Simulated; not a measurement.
# Au3Ho, a composed functional: a self-consistent calculation at fixed positions

Program: an electronic-structure code (development build), plane waves with its own PAW datasets. The cell is a known structure type with other elements put in, at an estimated volume. It was generated, and needn't be a real material.

## Input

Lengths are in Å, energies in eV and positions fractional. Keys for the starting density, mixing and convergence are left out.

```yaml
crystal:
  lattice:
    - [4.317291, 0.0, 0.0]
    - [0.0, 4.317291, 0.0]
    - [0.0, 0.0, 4.317291]
  atoms:
    - { symbol: Au, position: [0.0, 0.5, 0.5], spin: 0.0 }
    - { symbol: Au, position: [0.5, 0.0, 0.5], spin: 0.0 }
    - { symbol: Au, position: [0.5, 0.5, 0.0], spin: 0.0 }
    - { symbol: Ho, position: [0.0, 0.0, 0.0], spin: 4.0 }
kpoints:
  mp_grid: { grid: [3, 3, 3], shift: [0, 0, 0] }
magnetization:
  spin_polarized: true
scf:
  occupations: { method: fermi_dirac }
hamiltonian:
  pseudopotentials: { kind: paw }
  xc:
    exchange: pbe
    correlation: pbe
    exx: [{ coeff: 0.313, omega: 0.735 }, { coeff: 0.047 }]
basis:
  ecutwfc: 420
```

## Result

The hybrid ran on the mesh above. Its free energy and density were then corrected to a 4×4×4 mesh, by adding the change that a PBE run showed between the two meshes.

- Free energy: -50778.6298 eV per cell, -12694.6575 eV per atom (its zero depends on the PAW datasets)
- Valence electrons: 78
- Spin: collinear
- Total spin moment of the cell: about 3.8 μB

Electrons near each atom are the smooth valence density's integral over a sphere (radii in Å: Au 1.40, Ho 1.40). The spheres may overlap, only waves up to 11 Å⁻¹ are summed, and the values aren't ionic charges. The spin moments are the program's own, from other spheres that don't overlap.

| Atom | Electrons | Spin moment, μB |
|---|---|---|
| Au 1 | 17.87 | -0.01 |
| Au 2 | 17.87 | -0.01 |
| Au 3 | 17.87 | -0.01 |
| Ho 4 | 18.72 | 4.03 |

Long-wave Fourier components of the smooth valence density, as its integral over the cell times exp(-iG·r), in electrons:

| h k l | d, Å | Re | Im |
|---|---|---|---|
| 0 0 1 | 4.317 | 1.35 | 0.00 |
| 0 1 0 | 4.317 | 1.35 | 0.00 |
| 1 0 0 | 4.317 | 1.35 | 0.00 |
| 0 1 1 | 3.053 | 1.61 | 0.00 |
| 0 1 -1 | 3.053 | 1.61 | 0.00 |
| 1 0 1 | 3.053 | 1.61 | 0.00 |
| 1 0 -1 | 3.053 | 1.61 | 0.00 |
| 1 1 0 | 3.053 | 1.61 | 0.00 |
| 1 -1 0 | 3.053 | 1.61 | 0.00 |
| 1 1 1 | 2.493 | 40.6 | 0.00 |
| 1 1 -1 | 2.493 | 40.6 | 0.00 |
| 1 -1 1 | 2.493 | 40.6 | 0.00 |
| 1 -1 -1 | 2.493 | 40.6 | 0.00 |
| 0 0 2 | 2.159 | 34.0 | 0.00 |

This state isn't known to be the ground state. An open f shell has many self-consistent states, and a run often ends in a higher one.
